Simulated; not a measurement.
# Si2Ca2Ho, PBE +U: a self-consistent calculation at fixed positions

Program: an electronic-structure code (development build), plane waves with its own PAW datasets. The cell is a known structure type with other elements put in, then strained and with its atoms displaced. It was generated, and needn't be a real material.

## Input

Lengths are in Å, energies in eV and positions fractional. Keys for the starting density, mixing and convergence are left out.

```yaml
crystal:
  lattice:
    - [-0.057844, 4.3835, 0.02005]
    - [4.298014, -0.057844, -0.016217]
    - [2.139084, 2.139337, -5.220924]
  atoms:
    - { symbol: Si, position: [0.382344, 0.374967, 0.263696] }
    - { symbol: Si, position: [0.582679, 0.629624, 0.731733] }
    - { symbol: Ca, position: [0.777247, 0.211536, 0.510623] }
    - { symbol: Ca, position: [0.240091, 0.756675, 0.527179] }
    - { symbol: Ho, position: [0.935714, 0.943223, 0.031301] }
kpoints:
  mp_grid: { grid: [5, 5, 4], shift: [0.5, 0.0, 0.5] }
magnetization:
  spin_polarized: true
scf:
  occupations: { method: fermi_dirac }
hamiltonian:
  pseudopotentials: { kind: paw }
  xc: pbe
  hubbard:
    projectors: all-electron-ortho-atomic
    sites: [{ species: Ho, l: f, u_eff: 2.39 }]
basis:
  ecutwfc: 420
```

## Result

- Free energy: -16219.9565 eV per cell, -3243.9913 eV per atom (its zero depends on the PAW datasets)
- Energy extrapolated to zero smearing: -16219.8849 eV per cell
- Valence electrons: 49
- k-points at the start of the run: 50
- Spin: collinear
- Total spin moment of the cell: about 3.7 μB

Electrons near each atom are the smooth valence density's integral over a sphere (radii in Å: Si 1.40, Ca 1.40, Ho 1.40). The spheres may overlap, only waves up to 11 Å⁻¹ are summed, and the values aren't ionic charges. The spin moments are the program's own, from other spheres that don't overlap.

| Atom | Electrons | Spin moment, μB |
|---|---|---|
| Si 1 | 3.53 | -0.01 |
| Si 2 | 3.68 | -0.01 |
| Ca 3 | 9.16 | 0.00 |
| Ca 4 | 9.22 | 0.00 |
| Ho 5 | 18.83 | 3.67 |

Eigenvalues of the Hubbard occupation matrices (spin up; spin down):

- Ho 5 4f: 1.00 1.00 1.00 1.00 1.00 1.00 1.00; 0.00 0.00 0.01 0.39 1.00 1.00 1.00

Long-wave Fourier components of the smooth valence density, as its integral over the cell times exp(-iG·r), in electrons:

| h k l | d, Å | Re | Im |
|---|---|---|---|
| 0 0 1 | 5.223 | 0.81 | -1.57 |
| 1 0 0 | 4.054 | 12.9 | 5.79 |
| 1 0 1 | 4.028 | 12.7 | 3.16 |
| 0 1 1 | 3.984 | 10.3 | 2.59 |
| 0 1 0 | 3.964 | 14.0 | 5.80 |
| 1 -1 0 | 3.110 | 5.08 | 2.68 |
| 1 1 1 | 3.028 | 2.28 | 8.29 |
| 1 0 -1 | 2.738 | 9.82 | 7.20 |
| 0 1 2 | 2.715 | 16.4 | -0.82 |
| 1 0 2 | 2.714 | 14.2 | 0.39 |
| 0 1 -1 | 2.696 | 11.0 | 6.29 |
| 1 -1 -1 | 2.686 | 21.8 | 2.65 |
| 1 -1 1 | 2.658 | 21.2 | -4.57 |
| 1 1 0 | 2.621 | 18.8 | 8.81 |

This state isn't known to be the ground state. An open f shell has many self-consistent states, and a run often ends in a higher one.
